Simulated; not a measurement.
# Se6Sn2Cu4, BLYP: a self-consistent calculation at fixed positions

Program: an electronic-structure code (development build), plane waves with its own PAW datasets. The cell is strained, with displaced atoms. It was generated, and needn't be a real material.

## Input

Lengths are in Å, energies in eV and positions fractional. Keys for the starting density, mixing and convergence are left out.

```yaml
crystal:
  lattice:
    - [3.431469, 6.060019, -0.002973]
    - [3.51659, -6.109236, -0.089717]
    - [2.36399, -0.063349, -6.550057]
  atoms:
    - { symbol: Se, position: [0.795033, 0.284008, 0.012017] }
    - { symbol: Se, position: [0.256065, 0.774859, 0.52168] }
    - { symbol: Sn, position: [0.488344, 0.264672, 0.901253] }
    - { symbol: Sn, position: [0.24713, 0.440941, 0.401907] }
    - { symbol: Se, position: [0.028199, 0.851675, 0.00555] }
    - { symbol: Se, position: [0.846802, 0.031739, 0.521864] }
    - { symbol: Cu, position: [0.785989, 0.938726, 0.910663] }
    - { symbol: Cu, position: [0.952569, 0.760518, 0.387385] }
    - { symbol: Cu, position: [0.668365, 0.095471, 0.336173] }
    - { symbol: Cu, position: [0.084376, 0.631622, 0.895315] }
    - { symbol: Se, position: [0.419226, 0.597381, 0.981088] }
    - { symbol: Se, position: [0.644765, 0.452889, 0.494059] }
kpoints:
  mp_grid: { grid: [3, 3, 3], shift: [0.0, 0.5, 0.0] }
magnetization:
  spin_polarized: false
scf:
  occupations: { method: gaussian, width: 0.1853 }
  lower_state_search: "off"
hamiltonian:
  pseudopotentials: { kind: paw }
  xc: blyp
basis:
  ecutwfc: 420
```

## Result

- Free energy: -71498.7644 eV per cell, -5958.2304 eV per atom (its zero depends on the PAW datasets)
- Energy extrapolated to zero smearing: -71498.7548 eV per cell
- Valence electrons: 200
- k-points at the start of the run: 14
- Spin: not polarised

Electrons near each atom are the smooth valence density's integral over a sphere (radii in Å: Se 1.40, Sn 1.40, Cu 1.40). The spheres may overlap, only waves up to 11 Å⁻¹ are summed, and the values aren't ionic charges.

| Atom | Electrons |
|---|---|
| Se 1 | 15.62 |
| Se 2 | 15.12 |
| Sn 3 | 12.30 |
| Sn 4 | 12.15 |
| Se 5 | 15.46 |
| Se 6 | 15.31 |
| Cu 7 | 18.67 |
| Cu 8 | 19.01 |
| Cu 9 | 19.07 |
| Cu 10 | 19.33 |
| Se 11 | 15.04 |
| Se 12 | 15.37 |

Long-wave Fourier components of the smooth valence density, as its integral over the cell times exp(-iG·r), in electrons:

| h k l | d, Å | Re | Im |
|---|---|---|---|
| 0 0 1 | 6.518 | 6.49 | -2.87 |
| 1 -1 0 | 6.084 | -15.3 | -0.86 |
| 0 1 0 | 5.756 | 4.48 | 24.0 |
| 1 0 0 | 5.716 | 20.2 | 29.0 |
| 0 1 1 | 5.215 | -11.9 | -4.46 |
| 1 0 1 | 5.137 | 13.2 | 0.05 |
| 1 -1 -1 | 4.479 | -1.31 | -1.45 |
| 1 -1 1 | 4.416 | -1.33 | 5.50 |
| 1 0 -1 | 3.769 | -4.27 | -1.29 |
| 0 1 -1 | 3.761 | 2.62 | 5.76 |
| 1 -2 0 | 3.454 | -10.2 | 10.1 |
| 1 1 1 | 3.432 | 5.36 | 10.8 |
| 2 -1 0 | 3.429 | -9.75 | -9.03 |
| 1 -2 -1 | 3.339 | 72.2 | -77.5 |

This state isn't known to be the ground state.
